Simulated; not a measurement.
# Cl12H4, r2SCAN: a self-consistent calculation at fixed positions

Program: an electronic-structure code (development build), plane waves with its own PAW datasets. The cell is a known structure type with other elements put in, then strained and with its atoms displaced. It was generated, and needn't be a real material.

## Input

Lengths are in Å, energies in eV and positions fractional. Keys for the starting density, mixing and convergence are left out.

```yaml
crystal:
  lattice:
    - [7.08907, -0.011695, 0.031387]
    - [-0.013966, 8.46249, -0.053909]
    - [0.025699, -0.036959, 5.996477]
  atoms:
    - { symbol: Cl, position: [0.047924, 0.752666, 0.356315] }
    - { symbol: Cl, position: [0.557985, 0.773402, 0.143327] }
    - { symbol: Cl, position: [0.45951, 0.239185, 0.844926] }
    - { symbol: Cl, position: [0.932464, 0.234327, 0.662231] }
    - { symbol: Cl, position: [0.1771, 0.934398, 0.854022] }
    - { symbol: Cl, position: [0.676997, 0.933241, 0.640394] }
    - { symbol: Cl, position: [0.309566, 0.425589, 0.348447] }
    - { symbol: Cl, position: [0.805439, 0.437638, 0.116205] }
    - { symbol: H, position: [0.953564, 0.752393, 0.97794] }
    - { symbol: H, position: [0.444588, 0.751039, 0.554101] }
    - { symbol: H, position: [0.544976, 0.266202, 0.469915] }
    - { symbol: H, position: [0.034609, 0.258542, 0.014565] }
    - { symbol: Cl, position: [0.174934, 0.571901, 0.866698] }
    - { symbol: Cl, position: [0.652334, 0.555586, 0.634303] }
    - { symbol: Cl, position: [0.327799, 0.075852, 0.369597] }
    - { symbol: Cl, position: [0.829159, 0.059061, 0.15437] }
kpoints:
  mp_grid: { grid: [3, 2, 3], shift: [0.5, 0.5, 0.0] }
magnetization:
  spin_polarized: false
scf:
  occupations: { method: fermi_dirac }
  lower_state_search: "off"
hamiltonian:
  pseudopotentials: { kind: paw }
  xc: r2scan
total_charge: 1
basis:
  ecutwfc: 500
```

## Result

- Free energy: -13051.1719 eV per cell, -815.6982 eV per atom (its zero depends on the PAW datasets)
- Energy extrapolated to zero smearing: -13050.6664 eV per cell
- Valence electrons: 87
- k-points at the start of the run: 9
- Spin: not polarised

Electrons near each atom are the smooth valence density's integral over a sphere (radii in Å: Cl 1.28, H 0.66). The spheres may overlap, only waves up to 11 Å⁻¹ are summed, and the values aren't ionic charges.

| Atom | Electrons |
|---|---|
| Cl 1 | 5.84 |
| Cl 2 | 5.83 |
| Cl 3 | 5.83 |
| Cl 4 | 5.85 |
| Cl 5 | 5.83 |
| Cl 6 | 5.82 |
| Cl 7 | 5.83 |
| Cl 8 | 5.83 |
| H 9 | 0.30 |
| H 10 | 0.30 |
| H 11 | 0.30 |
| H 12 | 0.30 |
| Cl 13 | 5.83 |
| Cl 14 | 5.83 |
| Cl 15 | 5.82 |
| Cl 16 | 5.83 |

Long-wave Fourier components of the smooth valence density, as its integral over the cell times exp(-iG·r), in electrons:

| h k l | d, Å | Re | Im |
|---|---|---|---|
| 0 1 0 | 8.462 | 1.93 | -0.44 |
| 1 0 0 | 7.089 | -1.03 | 0.94 |
| 0 0 1 | 5.996 | 0.44 | 0.90 |
| 1 -1 0 | 5.443 | 0.03 | -0.39 |
| 1 1 0 | 5.425 | 0.86 | 1.45 |
| 0 1 -1 | 4.921 | -4.57 | 0.49 |
| 0 1 1 | 4.864 | 2.71 | 0.51 |
| 1 0 1 | 4.598 | 2.48 | 0.15 |
| 1 0 -1 | 4.559 | 3.08 | 1.35 |
| 0 2 0 | 4.231 | 4.55 | 0.49 |
| 1 -1 1 | 4.060 | -5.17 | -1.31 |
| 1 1 -1 | 4.026 | 2.24 | -3.33 |
| 1 1 1 | 4.020 | 5.11 | 1.45 |
| 1 -1 -1 | 4.001 | -6.16 | 1.46 |

This state isn't known to be the ground state.
